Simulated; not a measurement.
# Co2As2, r2SCAN +U: a self-consistent calculation at fixed positions

Program: an electronic-structure code (development build), plane waves with its own PAW datasets. The cell is a known structure type with other elements put in, at an estimated volume. It was generated, and needn't be a real material.

## Input

Lengths are in Å, energies in eV and positions fractional. Keys for the starting density, mixing and convergence are left out.

```yaml
crystal:
  lattice:
    - [2.51073511, 2.51073511, 0.0]
    - [-2.51073511, 2.51073511, 0.0]
    - [0.0, 0.0, 5.02147023]
  symmetry: { detect: false, time_reversal: true }
  atoms:
    - { symbol: Co, position: [0.0, 0.0, 0.0], spin: 4.0 }
    - { symbol: Co, position: [0.5, 0.5, 0.5], spin: -4.0 }
    - { symbol: As, position: [0.0, 0.0, 0.5] }
    - { symbol: As, position: [0.5, 0.5, 0.0] }
kpoints:
  mp_grid: { grid: [5, 5, 4], shift: [0.0, 0.0, 0.0] }
magnetization:
  spin_polarized: true
scf:
  occupations: { method: gaussian, width: 0.0122 }
hamiltonian:
  pseudopotentials: { kind: paw }
  xc: r2scan
  hubbard:
    projectors: all-electron-ortho-atomic
    sites: [{ species: Co, l: d, u_eff: 3.51 }]
basis:
  ecutwfc: 500
```

## Result

- Free energy: -19988.5399 eV per cell, -4997.1350 eV per atom (its zero depends on the PAW datasets)
- Energy extrapolated to zero smearing: -19988.5399 eV per cell
- Valence electrons: 64
- k-points at the start of the run: 51
- Spin: collinear
- Total spin moment of the cell: about -0.4 μB

Electrons near each atom are the smooth valence density's integral over a sphere (radii in Å: Co 1.39, As 1.40). The spheres may overlap, only waves up to 11 Å⁻¹ are summed, and the values aren't ionic charges. The spin moments are the program's own, from other spheres that don't overlap.

| Atom | Electrons | Spin moment, μB |
|---|---|---|
| Co 1 | 16.57 | 1.86 |
| Co 2 | 16.55 | -2.10 |
| As 3 | 14.25 | -0.11 |
| As 4 | 14.23 | 0.02 |

Long-wave Fourier components of the smooth valence density, as the integral over the cell of the density times exp(-iG·r), in electrons:

| h k l | d, Å | Re | Im |
|---|---|---|---|
| 0 1 0 | 3.551 | 0.03 | 0.00 |
| 1 0 0 | 3.551 | 0.03 | 0.00 |
| 0 1 1 | 2.899 | 5.03 | 0.00 |
| 0 1 -1 | 2.899 | 5.03 | 0.00 |
| 1 0 1 | 2.899 | 5.03 | 0.00 |
| 1 0 -1 | 2.899 | 5.03 | 0.00 |
| 0 0 2 | 2.511 | 40.1 | 0.00 |
| 1 1 0 | 2.511 | 40.3 | 0.00 |
| 1 -1 0 | 2.511 | 40.3 | 0.00 |
| 1 1 1 | 2.246 | 0.03 | 0.00 |
| 1 1 -1 | 2.246 | 0.03 | 0.00 |
| 1 -1 1 | 2.246 | 0.03 | 0.00 |
| 1 -1 -1 | 2.246 | 0.03 | 0.00 |
| 0 1 2 | 2.050 | 0.03 | 0.00 |

A later search on this cell and these settings reached a state 2.2 meV per atom lower, so the state above isn't the ground state.
